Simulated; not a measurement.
# Mg2Ti2O5, PBE: a self-consistent calculation at fixed positions

Program: an electronic-structure code (development build), plane waves with its own PAW datasets. The cell is a crystal's, with a point defect. It was generated, and needn't be a real material.

## Input

Lengths are in Å, energies in eV and positions fractional. Keys for the starting density, mixing and convergence are left out.

```yaml
crystal:
  lattice:
    - [2.657578, 4.477353, 0.019802]
    - [-2.581091, 4.433194, -0.093169]
    - [-2.503048, 1.424187, 4.786384]
  atoms:
    - { symbol: Mg, position: [0.337831, 0.320666, 0.087611] }
    - { symbol: Mg, position: [0.654856, 0.741763, 0.901403] }
    - { symbol: Ti, position: [0.139448, 0.687451, 0.502501], spin: 1.0 }
    - { symbol: Ti, position: [0.844027, 0.34382, 0.544326], spin: 1.0 }
    - { symbol: O, position: [0.578928, 0.208638, 0.737262] }
    - { symbol: O, position: [0.970923, 0.456738, 0.758768] }
    - { symbol: O, position: [0.450976, 0.752044, 0.303482] }
    - { symbol: O, position: [0.730027, 0.173108, 0.250203] }
    - { symbol: O, position: [0.070522, 0.494943, 0.253013] }
kpoints:
  mp_grid: { grid: [4, 5, 4], shift: [0.0, 0.0, 0.0] }
magnetization:
  spin_polarized: true
scf:
  occupations: { method: fermi_dirac }
hamiltonian:
  pseudopotentials: { kind: paw }
  xc: pbe
total_charge: 1
basis:
  ecutwfc: 420
```

## Result

- Free energy: -11701.1322 eV per cell, -1300.1258 eV per atom (its zero depends on the PAW datasets)
- Energy extrapolated to zero smearing: -11701.1226 eV per cell
- Valence electrons: 73
- k-points at the start of the run: 42
- Spin: collinear
- Total spin moment of the cell: about 1.0 μB

Electrons near each atom are the smooth valence density's integral over a sphere (radii in Å: Mg 1.40, Ti 1.40, O 0.95). The spheres may overlap, only waves up to 11 Å⁻¹ are summed, and the values aren't ionic charges. The spin moments are the program's own, from other spheres that don't overlap.

| Atom | Electrons | Spin moment, μB |
|---|---|---|
| Mg 1 | 9.94 | 0.00 |
| Mg 2 | 9.08 | 0.01 |
| Ti 3 | 11.05 | 0.17 |
| Ti 4 | 11.65 | 0.10 |
| O 5 | 5.65 | 0.01 |
| O 6 | 5.80 | 0.00 |
| O 7 | 5.61 | 0.01 |
| O 8 | 5.59 | 0.01 |
| O 9 | 5.69 | 0.04 |

Long-wave Fourier components of the smooth valence density, as its integral over the cell times exp(-iG·r), in electrons:

| h k l | d, Å | Re | Im |
|---|---|---|---|
| 0 0 1 | 4.851 | -6.57 | -2.21 |
| 1 0 0 | 4.377 | 1.57 | 5.34 |
| 1 1 0 | 4.279 | -5.73 | 4.63 |
| 0 1 1 | 4.227 | 4.61 | -2.94 |
| 0 1 0 | 3.894 | -18.0 | -4.56 |
| 1 0 -1 | 3.808 | -3.69 | -2.33 |
| 1 1 1 | 3.771 | -10.5 | -1.86 |
| 1 0 1 | 2.882 | -22.1 | 1.55 |
| 1 1 -1 | 2.841 | -19.1 | 6.60 |
| 0 1 2 | 2.763 | -19.7 | 10.3 |
| 1 -1 -1 | 2.617 | 15.8 | 3.30 |
| 2 1 0 | 2.603 | 11.7 | 2.02 |
| 1 2 1 | 2.564 | 17.6 | -12.0 |
| 0 1 -1 | 2.493 | 3.45 | -1.11 |

This state isn't known to be the ground state.
